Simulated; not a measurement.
# CeSi2Cr2O, PBE: a self-consistent calculation at fixed positions

Program: an electronic-structure code (development build), plane waves with its own PAW datasets. The cell is a known structure type with other elements put in, then strained and with its atoms displaced. It was generated, and needn't be a real material.

## Input

Lengths are in Å, energies in eV and positions fractional. Keys for the starting density, mixing and convergence are left out.

```yaml
crystal:
  lattice:
    - [4.079774, -0.000537, -0.01187]
    - [-0.000537, 4.077528, 0.001889]
    - [-0.015634, 0.002488, 5.365152]
  atoms:
    - { symbol: Ce, position: [0.992363, 0.999212, 0.005381] }
    - { symbol: Si, position: [0.495971, 0.504941, 0.219627] }
    - { symbol: Si, position: [0.499936, 0.496567, 0.794549] }
    - { symbol: Cr, position: [0.002495, 0.495476, 0.487521] }
    - { symbol: Cr, position: [0.50249, 0.999981, 0.493203] }
    - { symbol: O, position: [0.001528, 0.998424, 0.497788] }
kpoints:
  mp_grid: { grid: [5, 5, 4], shift: [0.0, 0.5, 0.0] }
magnetization:
  spin_polarized: false
scf:
  occupations: { method: fermi_dirac }
  lower_state_search: "off"
hamiltonian:
  pseudopotentials: { kind: paw }
  xc: pbe
basis:
  ecutwfc: 420
```

## Result

- Free energy: -15172.6610 eV per cell, -2528.7768 eV per atom (its zero depends on the PAW datasets)
- Energy extrapolated to zero smearing: -15172.4980 eV per cell
- Valence electrons: 54
- k-points at the start of the run: 51
- Spin: not polarised

Electrons near each atom are the smooth valence density's integral over a sphere (radii in Å: Ce 1.40, Si 1.40, Cr 1.40, O 0.95). The spheres may overlap, only waves up to 11 Å⁻¹ are summed, and the values aren't ionic charges.

| Atom | Electrons |
|---|---|
| Ce 1 | 9.37 |
| Si 2 | 3.73 |
| Si 3 | 3.60 |
| Cr 4 | 13.67 |
| Cr 5 | 13.67 |
| O 6 | 5.69 |

Long-wave Fourier components of the smooth valence density, as its integral over the cell times exp(-iG·r), in electrons:

| h k l | d, Å | Re | Im |
|---|---|---|---|
| 0 0 1 | 5.365 | -19.7 | -1.92 |
| 1 0 0 | 4.080 | 7.76 | 0.23 |
| 0 1 0 | 4.077 | 7.77 | -0.21 |
| 1 0 -1 | 3.257 | 0.10 | 0.86 |
| 0 1 1 | 3.248 | 0.07 | 0.41 |
| 0 1 -1 | 3.245 | -0.04 | 0.11 |
| 1 0 1 | 3.238 | 0.01 | -0.28 |
| 1 -1 0 | 2.884 | -7.93 | 0.69 |
| 1 1 0 | 2.884 | -7.94 | 0.27 |
| 0 0 2 | 2.683 | 23.3 | 2.08 |
| 1 -1 -1 | 2.546 | 16.1 | -1.11 |
| 1 1 -1 | 2.544 | 16.2 | -0.69 |
| 1 1 1 | 2.536 | 16.1 | 0.97 |
| 1 -1 1 | 2.535 | 16.2 | 0.55 |

This state isn't known to be the ground state.
